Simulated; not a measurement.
# Y4Tl4, a composed functional: a self-consistent calculation at fixed positions

Program: an electronic-structure code (development build), plane waves with its own PAW datasets. The cell is disordered. It was generated, and needn't be a real material.

## Input

Lengths are in Å, energies in eV and positions fractional. Keys for the starting density, mixing and convergence are left out.

```yaml
crystal:
  lattice:
    - [6.157017, 0.026588, 0.050233]
    - [0.355333, 6.833288, -1.033162]
    - [-0.087113, -0.821908, 5.308775]
  atoms:
    - { symbol: "Y", position: [0.139446, 0.752046, 0.16475] }
    - { symbol: "Y", position: [0.755696, 0.42682, 0.455296] }
    - { symbol: "Y", position: [0.801196, 0.909023, 0.7758] }
    - { symbol: "Y", position: [0.257557, 0.45469, 0.575629] }
    - { symbol: Tl, position: [0.959345, 0.333279, 0.929922] }
    - { symbol: Tl, position: [0.528547, 0.032299, 0.271927] }
    - { symbol: Tl, position: [0.616615, 0.621852, 0.038868] }
    - { symbol: Tl, position: [0.267275, 0.032216, 0.688273] }
kpoints:
  mp_grid: { grid: [3, 3, 4], shift: [0.5, 0.0, 0.5] }
magnetization:
  spin_polarized: false
scf:
  occupations: { method: gaussian, width: 0.0828 }
  lower_state_search: "off"
hamiltonian:
  pseudopotentials: { kind: paw }
  xc: { exchange: { slater: 0.38, rpw86: 0.62 }, correlation: pbe }
basis:
  ecutwfc: 420
```

## Result

- Free energy: -60648.8309 eV per cell, -7581.1039 eV per atom (its zero depends on the PAW datasets)
- Energy extrapolated to zero smearing: -60648.8184 eV per cell
- Valence electrons: 96
- k-points at the start of the run: 18
- Spin: not polarised

Electrons near each atom are the smooth valence density's integral over a sphere (radii in Å: Y 1.40, Tl 1.40). The spheres may overlap, only waves up to 11 Å⁻¹ are summed, and the values aren't ionic charges.

| Atom | Electrons |
|---|---|
| Y 1 | 8.93 |
| Y 2 | 9.02 |
| Y 3 | 8.92 |
| Y 4 | 8.94 |
| Tl 5 | 11.61 |
| Tl 6 | 11.53 |
| Tl 7 | 11.56 |
| Tl 8 | 11.46 |

Long-wave Fourier components of the smooth valence density, as its integral over the cell times exp(-iG·r), in electrons:

| h k l | d, Å | Re | Im |
|---|---|---|---|
| 0 1 0 | 6.593 | -0.93 | 0.95 |
| 1 0 0 | 6.148 | -1.12 | 2.81 |
| 0 0 1 | 5.126 | 4.40 | 3.69 |
| 0 1 -1 | 4.803 | -9.62 | 5.96 |
| 1 1 0 | 4.623 | -8.45 | -12.0 |
| 1 -1 0 | 4.379 | -6.81 | -2.30 |
| 1 0 1 | 3.952 | 9.77 | 19.8 |
| 1 0 -1 | 3.922 | 1.15 | -2.47 |
| 1 1 -1 | 3.845 | -3.11 | -6.72 |
| 1 -1 1 | 3.727 | -3.77 | 23.1 |
| 0 1 1 | 3.563 | 4.33 | 10.8 |
| 0 2 0 | 3.296 | 15.4 | 5.95 |
| 0 2 -1 | 3.251 | -6.83 | -12.3 |
| 1 1 1 | 3.130 | 5.56 | -10.9 |

This state isn't known to be the ground state.
